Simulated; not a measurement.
# Re2F8N4K2, r2SCAN: a self-consistent calculation at fixed positions

Program: an electronic-structure code (development build), plane waves with its own PAW datasets. The cell is a known structure type with other elements put in, at an estimated volume. It was generated, and needn't be a real material.

## Input

Lengths are in Å, energies in eV and positions fractional. Keys for the starting density, mixing and convergence are left out.

```yaml
crystal:
  lattice:
    - [5.227756, 0.0, 0.0]
    - [0.0, 5.227756, 0.0]
    - [0.0, 0.0, 9.820704]
  atoms:
    - { symbol: Re, position: [0.0, 0.5, 0.77478] }
    - { symbol: Re, position: [0.5, 0.0, 0.22522] }
    - { symbol: F, position: [0.2239, 0.2761, 0.2565] }
    - { symbol: F, position: [0.2761, 0.7761, 0.7435] }
    - { symbol: F, position: [0.7761, 0.7239, 0.2565] }
    - { symbol: F, position: [0.7239, 0.2239, 0.7435] }
    - { symbol: F, position: [0.1851, 0.3149, 0.5975] }
    - { symbol: F, position: [0.3149, 0.8149, 0.4025] }
    - { symbol: F, position: [0.8149, 0.6851, 0.5975] }
    - { symbol: F, position: [0.6851, 0.1851, 0.4025] }
    - { symbol: "N", position: [0.1926, 0.3074, 0.896] }
    - { symbol: "N", position: [0.3074, 0.8074, 0.104] }
    - { symbol: "N", position: [0.8074, 0.6926, 0.896] }
    - { symbol: "N", position: [0.6926, 0.1926, 0.104] }
    - { symbol: K, position: [0.0, 0.5, 0.4148] }
    - { symbol: K, position: [0.5, 0.0, 0.5852] }
kpoints:
  mp_grid: { grid: [4, 4, 2], shift: [0.0, 0.0, 0.5] }
magnetization:
  spin_polarized: false
scf:
  occupations: { method: fermi_dirac }
  lower_state_search: "off"
hamiltonian:
  pseudopotentials: { kind: paw }
  xc: r2scan
basis:
  ecutwfc: 500
```

## Result

- Free energy: -32856.1816 eV per cell, -2053.5113 eV per atom (its zero depends on the PAW datasets)
- Energy extrapolated to zero smearing: -32856.1655 eV per cell
- Valence electrons: 124
- k-points at the start of the run: 6
- Spin: not polarised

Electrons near each atom are the smooth valence density's integral over a sphere (radii in Å: Re 1.40, F 0.96, N 1.02, K 1.40). The spheres may overlap, only waves up to 11 Å⁻¹ are summed, and the values aren't ionic charges.

| Atom | Electrons |
|---|---|
| Re 1 | 13.87 |
| Re 2 | 13.87 |
| F 3 | 6.69 |
| F 4 | 6.69 |
| F 5 | 6.69 |
| F 6 | 6.69 |
| F 7 | 6.70 |
| F 8 | 6.70 |
| F 9 | 6.70 |
| F 10 | 6.70 |
| N 11 | 4.48 |
| N 12 | 4.48 |
| N 13 | 4.48 |
| N 14 | 4.48 |
| K 15 | 8.15 |
| K 16 | 8.15 |

Long-wave Fourier components of the smooth valence density, as its integral over the cell times exp(-iG·r), in electrons:

| h k l | d, Å | Re | Im |
|---|---|---|---|
| 0 0 1 | 9.821 | -18.6 | 0.00 |
| 0 0 2 | 4.910 | -27.1 | 0.00 |
| 0 1 1 | 4.615 | 0.00 | -19.9 |
| 0 1 -1 | 4.615 | 0.00 | 19.9 |
| 1 0 1 | 4.615 | 0.00 | 19.9 |
| 1 0 -1 | 4.615 | 0.00 | -19.9 |
| 1 1 0 | 3.697 | -37.2 | 0.00 |
| 1 -1 0 | 3.697 | -37.2 | 0.00 |
| 0 1 2 | 3.579 | 0.00 | -12.7 |
| 0 1 -2 | 3.579 | 0.00 | 12.7 |
| 1 0 2 | 3.579 | 0.00 | 12.7 |
| 1 0 -2 | 3.579 | 0.00 | -12.7 |
| 1 1 1 | 3.460 | 8.61 | 3.77 |
| 1 1 -1 | 3.460 | 8.61 | -3.77 |

This state isn't known to be the ground state.
